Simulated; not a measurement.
# Fe3Sn3NbTe4, PBE: a self-consistent calculation at fixed positions

Program: an electronic-structure code (development build), plane waves with its own PAW datasets. The cell is a stack of two films. It was generated, and needn't be a real material.

## Input

Lengths are in Å, energies in eV and positions fractional. Keys for the starting density, mixing and convergence are left out.

```yaml
crystal:
  lattice:
    - [5.034818, -0.123077, 0.192738]
    - [0.133059, -5.407587, -0.041565]
    - [0.41879, 0.083539, 11.375192]
  atoms:
    - { symbol: Fe, position: [0.408488, 0.397169, 0.134739] }
    - { symbol: Fe, position: [0.36221, 0.936874, 0.125999] }
    - { symbol: Fe, position: [0.397497, 0.66369, 0.2778] }
    - { symbol: Sn, position: [0.877407, 0.145541, 0.058302] }
    - { symbol: Sn, position: [0.877086, 0.631663, 0.186218] }
    - { symbol: Sn, position: [0.382674, 0.203425, 0.299904] }
    - { symbol: Nb, position: [0.191373, 0.430916, 0.532354] }
    - { symbol: Te, position: [0.19454, 0.951853, 0.505362] }
    - { symbol: Te, position: [0.713616, 0.426699, 0.534749] }
    - { symbol: Te, position: [0.734346, 0.988875, 0.840171] }
    - { symbol: Te, position: [0.188827, 0.456856, 0.801843] }
kpoints:
  mp_grid: { grid: [4, 4, 2], shift: [0.0, 0.0, 0.5] }
magnetization:
  spin_polarized: false
scf:
  occupations: { method: methfessel_paxton, width: 0.073 }
  lower_state_search: "off"
hamiltonian:
  pseudopotentials: { kind: paw }
  xc: pbe
basis:
  ecutwfc: 420
```

## Result

- Free energy: -63979.1022 eV per cell, -5816.2820 eV per atom (its zero depends on the PAW datasets)
- Energy extrapolated to zero smearing: -63979.1014 eV per cell
- Valence electrons: 167
- k-points at the start of the run: 16
- Spin: not polarised

Electrons near each atom are the smooth valence density's integral over a sphere (radii in Å: Fe 1.40, Sn 1.40, Nb 1.40, Te 1.40). The spheres may overlap, only waves up to 11 Å⁻¹ are summed, and the values aren't ionic charges.

| Atom | Electrons |
|---|---|
| Fe 1 | 16.07 |
| Fe 2 | 15.61 |
| Fe 3 | 15.92 |
| Sn 4 | 12.23 |
| Sn 5 | 12.20 |
| Sn 6 | 12.64 |
| Nb 7 | 11.53 |
| Te 8 | 14.19 |
| Te 9 | 14.32 |
| Te 10 | 13.92 |
| Te 11 | 13.87 |

Long-wave Fourier components of the smooth valence density, as its integral over the cell times exp(-iG·r), in electrons:

| h k l | d, Å | Re | Im |
|---|---|---|---|
| 0 0 1 | 11.350 | 2.94 | -34.1 |
| 0 0 2 | 5.675 | -5.53 | -23.6 |
| 0 1 0 | 5.402 | -11.3 | -11.4 |
| 1 0 0 | 5.020 | -15.7 | -26.7 |
| 0 1 -1 | 4.912 | 8.01 | -3.33 |
| 0 1 1 | 4.844 | 24.0 | 2.57 |
| 1 0 1 | 4.725 | -21.9 | 40.3 |
| 1 0 -1 | 4.468 | 14.9 | -14.3 |
| 0 1 -2 | 3.948 | 16.0 | -24.0 |
| 1 0 2 | 3.909 | 15.2 | 12.5 |
| 0 1 2 | 3.878 | 9.15 | -6.51 |
| 0 0 3 | 3.783 | -57.6 | 3.59 |
| 1 1 0 | 3.772 | 3.09 | 7.24 |
| 1 1 1 | 3.628 | -20.7 | 11.2 |

This state isn't known to be the ground state.
